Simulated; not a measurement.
# Zn3Sb2, a composed functional: a self-consistent calculation at fixed positions

Program: an electronic-structure code (development build), plane waves with its own PAW datasets. The cell is a known structure type with other elements put in, at an estimated volume. It was generated, and needn't be a real material.

## Input

Lengths are in Å, energies in eV and positions fractional. Keys for the starting density, mixing and convergence are left out.

```yaml
crystal:
  lattice:
    - [4.532984, 0.0, 0.0]
    - [-2.266492, 3.925681, 0.0]
    - [0.0, 0.0, 7.166507]
  atoms:
    - { symbol: Zn, position: [0.3333, 0.6667, 0.63] }
    - { symbol: Zn, position: [0.6667, 0.3333, 0.37] }
    - { symbol: Sb, position: [0.3333, 0.6667, 0.235] }
    - { symbol: Sb, position: [0.6667, 0.3333, 0.765] }
    - { symbol: Zn, position: [0.0, 0.0, 0.0] }
kpoints:
  mp_grid: { grid: [5, 5, 3], shift: [0.0, 0.0, 0.5] }
magnetization:
  spin_polarized: false
scf:
  occupations: { method: gaussian, width: 0.0801 }
  lower_state_search: "off"
hamiltonian:
  pseudopotentials: { kind: paw }
  xc: { exchange: { b88: 0.64, rpbe: 0.36 }, correlation: pbe }
basis:
  ecutwfc: 420
```

## Result

- Free energy: -22981.7268 eV per cell, -4596.3454 eV per atom (its zero depends on the PAW datasets)
- Energy extrapolated to zero smearing: -22981.7198 eV per cell
- Valence electrons: 66
- k-points at the start of the run: 24
- Spin: not polarised

Electrons near each atom are the smooth valence density's integral over a sphere (radii in Å: Zn 1.40, Sb 1.40). The spheres may overlap, only waves up to 11 Å⁻¹ are summed, and the values aren't ionic charges.

| Atom | Electrons |
|---|---|
| Zn 1 | 11.09 |
| Zn 2 | 11.09 |
| Sb 3 | 13.10 |
| Sb 4 | 13.10 |
| Zn 5 | 10.87 |

Long-wave Fourier components of the smooth valence density, as the integral over the cell of the density times exp(-iG·r), in electrons:

| h k l | d, Å | Re | Im |
|---|---|---|---|
| 0 0 1 | 7.167 | -1.57 | 0.00 |
| 0 1 0 | 3.926 | -10.8 | 0.00 |
| 1 0 0 | 3.926 | -10.8 | 0.00 |
| 1 -1 0 | 3.926 | -10.8 | 0.00 |
| 0 0 2 | 3.583 | -11.9 | 0.00 |
| 0 1 1 | 3.443 | 19.8 | 0.00 |
| 0 1 -1 | 3.443 | 8.60 | 0.00 |
| 1 0 1 | 3.443 | 8.60 | 0.00 |
| 1 0 -1 | 3.443 | 19.8 | 0.00 |
| 1 -1 1 | 3.443 | 19.8 | 0.00 |
| 1 -1 -1 | 3.443 | 8.61 | 0.00 |
| 0 1 2 | 2.647 | 32.1 | 0.00 |
| 0 1 -2 | 2.647 | 0.02 | 0.00 |
| 1 0 2 | 2.647 | 0.02 | 0.00 |

This state isn't known to be the ground state.
